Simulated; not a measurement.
# Ga2Ca2N2, PBE with spin-orbit coupling: a self-consistent calculation at fixed positions

Program: an electronic-structure code (development build), plane waves with its own PAW datasets. The cell is strained, with displaced atoms. It was generated, and needn't be a real material.

## Input

Lengths are in Å, energies in eV and positions fractional. Keys for the starting density, mixing and convergence are left out.

```yaml
crystal:
  lattice:
    - [3.670209, 0.003678, -0.004319]
    - [0.003678, 3.606607, -0.006527]
    - [-0.009145, -0.013817, 7.515954]
  atoms:
    - { symbol: Ga, position: [0.996545, 0.484945, 0.078343] }
    - { symbol: Ga, position: [0.508156, 0.015844, 0.924198] }
    - { symbol: Ca, position: [0.01362, 0.482691, 0.655948] }
    - { symbol: Ca, position: [0.491, 0.015443, 0.360273] }
    - { symbol: "N", position: [0.993271, 0.514313, 0.328987] }
    - { symbol: "N", position: [0.50319, 0.996601, 0.676349] }
kpoints:
  mp_grid: { grid: [5, 5, 3], shift: [0.5, 0.0, 0.0] }
magnetization:
  noncollinear: true
  spin_orbit: true
scf:
  occupations: { method: fermi_dirac, width: 0.0365 }
hamiltonian:
  pseudopotentials: { kind: paw_fr }
  xc: pbe
basis:
  ecutwfc: 420
```

## Result

- Free energy: -11972.1372 eV per cell, -1995.3562 eV per atom (its zero depends on the PAW datasets)
- Energy extrapolated to zero smearing: -11972.1326 eV per cell
- Valence electrons: 56
- k-points at the start of the run: 38
- Spin: spinor wavefunctions, with every site's spin moment under 0.01 μB

Electrons near each atom are the smooth valence density's integral over a sphere (radii in Å: Ga 1.40, Ca 1.40, N 1.02). The spheres may overlap, only waves up to 11 Å⁻¹ are summed, and the values aren't ionic charges.

| Atom | Electrons |
|---|---|
| Ga 1 | 12.25 |
| Ga 2 | 12.30 |
| Ca 3 | 8.57 |
| Ca 4 | 8.57 |
| N 5 | 4.77 |
| N 6 | 4.81 |

Long-wave Fourier components of the smooth valence density, as its integral over the cell times exp(-iG·r), in electrons:

| h k l | d, Å | Re | Im |
|---|---|---|---|
| 0 0 1 | 7.516 | 6.35 | 0.44 |
| 0 0 2 | 3.758 | 3.07 | 0.37 |
| 1 0 0 | 3.670 | -0.01 | 0.06 |
| 0 1 0 | 3.607 | 0.02 | -2.82 |
| 1 0 -1 | 3.301 | 0.22 | 6.80 |
| 1 0 1 | 3.295 | 0.45 | -4.76 |
| 0 1 -1 | 3.256 | -0.66 | -6.82 |
| 0 1 1 | 3.247 | 0.00 | 4.62 |
| 1 0 -2 | 2.629 | -0.64 | 18.7 |
| 1 0 2 | 2.623 | -1.38 | -17.7 |
| 0 1 -2 | 2.607 | 1.18 | -18.9 |
| 0 1 2 | 2.597 | 0.81 | 17.2 |
| 1 1 0 | 2.575 | -32.2 | 0.51 |
| 1 -1 0 | 2.570 | -32.1 | 0.13 |

This state isn't known to be the ground state.
